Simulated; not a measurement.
# Bi4Se3, r2SCAN: a self-consistent calculation at fixed positions

Program: an electronic-structure code (development build), plane waves with its own PAW datasets. The cell is strained, with displaced atoms. It was generated, and needn't be a real material.

## Input

Lengths are in Å, energies in eV and positions fractional. Keys for the starting density, mixing and convergence are left out.

```yaml
crystal:
  lattice:
    - [4.283165, -0.078243, -0.027815]
    - [-2.209343, 3.806036, -0.021043]
    - [-2.251023, 1.168739, 13.687393]
  atoms:
    - { symbol: Bi, position: [0.127259, 0.879991, 0.425708] }
    - { symbol: Bi, position: [0.813742, 0.089847, 0.58726] }
    - { symbol: Bi, position: [0.229767, 0.719778, 0.86818] }
    - { symbol: Bi, position: [0.728637, 0.303496, 0.131294] }
    - { symbol: Se, position: [0.385881, 0.508268, 0.2586] }
    - { symbol: Se, position: [0.529928, 0.409972, 0.73678] }
    - { symbol: Se, position: [0.034528, 0.010308, 0.992956] }
kpoints:
  mp_grid: { grid: [5, 5, 2], shift: [0.5, 0.5, 0.5] }
magnetization:
  spin_polarized: false
scf:
  occupations: { method: fermi_dirac }
  lower_state_search: "off"
hamiltonian:
  pseudopotentials: { kind: paw }
  xc: r2scan
basis:
  ecutwfc: 500
```

## Result

- Free energy: -66079.5509 eV per cell, -9439.9358 eV per atom (its zero depends on the PAW datasets)
- Energy extrapolated to zero smearing: -66079.5133 eV per cell
- Valence electrons: 108
- k-points at the start of the run: 25
- Spin: not polarised

Electrons near each atom are the smooth valence density's integral over a sphere (radii in Å: Bi 1.40, Se 1.40). The spheres may overlap, only waves up to 11 Å⁻¹ are summed, and the values aren't ionic charges.

| Atom | Electrons |
|---|---|
| Bi 1 | 12.70 |
| Bi 2 | 12.69 |
| Bi 3 | 12.64 |
| Bi 4 | 12.62 |
| Se 5 | 14.88 |
| Se 6 | 14.89 |
| Se 7 | 15.00 |

Long-wave Fourier components of the smooth valence density, as its integral over the cell times exp(-iG·r), in electrons:

| h k l | d, Å | Re | Im |
|---|---|---|---|
| 0 0 1 | 13.682 | 7.76 | 1.73 |
| 0 0 2 | 6.841 | -2.94 | -0.65 |
| 0 0 3 | 4.561 | 0.32 | 2.03 |
| 1 -1 -1 | 3.766 | -4.21 | -2.65 |
| 0 1 0 | 3.755 | -0.15 | -4.94 |
| 1 -1 0 | 3.717 | 10.5 | -5.55 |
| 0 1 1 | 3.691 | -3.30 | 2.91 |
| 1 0 0 | 3.643 | 0.92 | -6.42 |
| 1 0 -1 | 3.620 | 8.29 | -2.25 |
| 0 1 -1 | 3.556 | -1.99 | -5.83 |
| 1 -1 -2 | 3.550 | -13.2 | -4.11 |
| 1 -1 1 | 3.431 | 4.52 | -4.39 |
| 1 0 1 | 3.429 | 0.30 | -5.04 |
| 0 0 4 | 3.421 | 9.03 | 4.56 |

This state isn't known to be the ground state.
